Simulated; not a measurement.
# CoSc3C4, PBEsol with spin-orbit coupling: a self-consistent calculation at fixed positions

Program: an electronic-structure code (development build), plane waves with its own PAW datasets. The cell is strained, with displaced atoms. It was generated, and needn't be a real material.

## Input

Lengths are in Å, energies in eV and positions fractional. Keys for the starting density, mixing and convergence are left out.

```yaml
crystal:
  lattice:
    - [-0.055051, 4.426184, 0.103543]
    - [3.422915, -0.042763, -0.023388]
    - [1.725233, 2.04968, -6.091406]
  atoms:
    - { symbol: Co, position: [0.005709, 0.572052, 0.973036], spin: 3, spin_axis: [0.25926, 0.30801, -0.91538] }
    - { symbol: Sc, position: [0.477787, 0.009434, 0.007225] }
    - { symbol: Sc, position: [0.820134, 0.806642, 0.385455] }
    - { symbol: Sc, position: [0.153616, 0.122491, 0.625672] }
    - { symbol: C, position: [0.466145, 0.632905, 0.746365] }
    - { symbol: C, position: [0.771846, 0.615262, 0.730354] }
    - { symbol: C, position: [0.556415, 0.339823, 0.218941] }
    - { symbol: C, position: [0.198613, 0.407658, 0.256081] }
kpoints:
  mp_grid: { grid: [4, 6, 3], shift: [0.5, 0.0, 0.0] }
magnetization:
  noncollinear: true
  spin_orbit: true
scf:
  occupations: { method: fermi_dirac, width: 0.1003 }
hamiltonian:
  pseudopotentials: { kind: paw_fr }
  xc: pbesol
basis:
  ecutwfc: 420
```

## Result

- Free energy: -12416.5854 eV per cell, -1552.0732 eV per atom (its zero depends on the PAW datasets)
- Energy extrapolated to zero smearing: -12416.5242 eV per cell
- Valence electrons: 66
- k-points at the start of the run: 72
- Spin: spinor wavefunctions, with every site's spin moment under 0.01 μB

Electrons near each atom are the smooth valence density's integral over a sphere (radii in Å: Co 1.39, Sc 1.40, C 1.06). The spheres may overlap, only waves up to 11 Å⁻¹ are summed, and the values aren't ionic charges.

| Atom | Electrons |
|---|---|
| Co 1 | 17.00 |
| Sc 2 | 10.01 |
| Sc 3 | 9.91 |
| Sc 4 | 9.89 |
| C 5 | 4.25 |
| C 6 | 4.33 |
| C 7 | 3.89 |
| C 8 | 3.89 |

Long-wave Fourier components of the smooth valence density, as its integral over the cell times exp(-iG·r), in electrons:

| h k l | d, Å | Re | Im |
|---|---|---|---|
| 0 0 1 | 6.126 | 11.2 | 2.68 |
| 1 0 0 | 4.222 | 10.1 | -0.43 |
| 1 0 1 | 4.099 | 5.30 | 0.61 |
| 0 1 1 | 3.307 | -10.6 | 2.59 |
| 0 1 0 | 3.285 | -4.80 | 7.14 |
| 1 0 -1 | 3.072 | -3.42 | -4.76 |
| 0 0 2 | 3.063 | 9.91 | 2.19 |
| 1 0 2 | 2.933 | -0.55 | 3.95 |
| 1 -1 0 | 2.739 | -1.98 | -7.61 |
| 1 1 1 | 2.675 | -0.88 | 6.93 |
| 0 1 2 | 2.639 | -9.54 | -0.36 |
| 0 1 -1 | 2.607 | -8.55 | 3.59 |
| 1 -1 -1 | 2.537 | -24.7 | -4.81 |
| 1 1 0 | 2.468 | -19.6 | 3.40 |

This state isn't known to be the ground state.
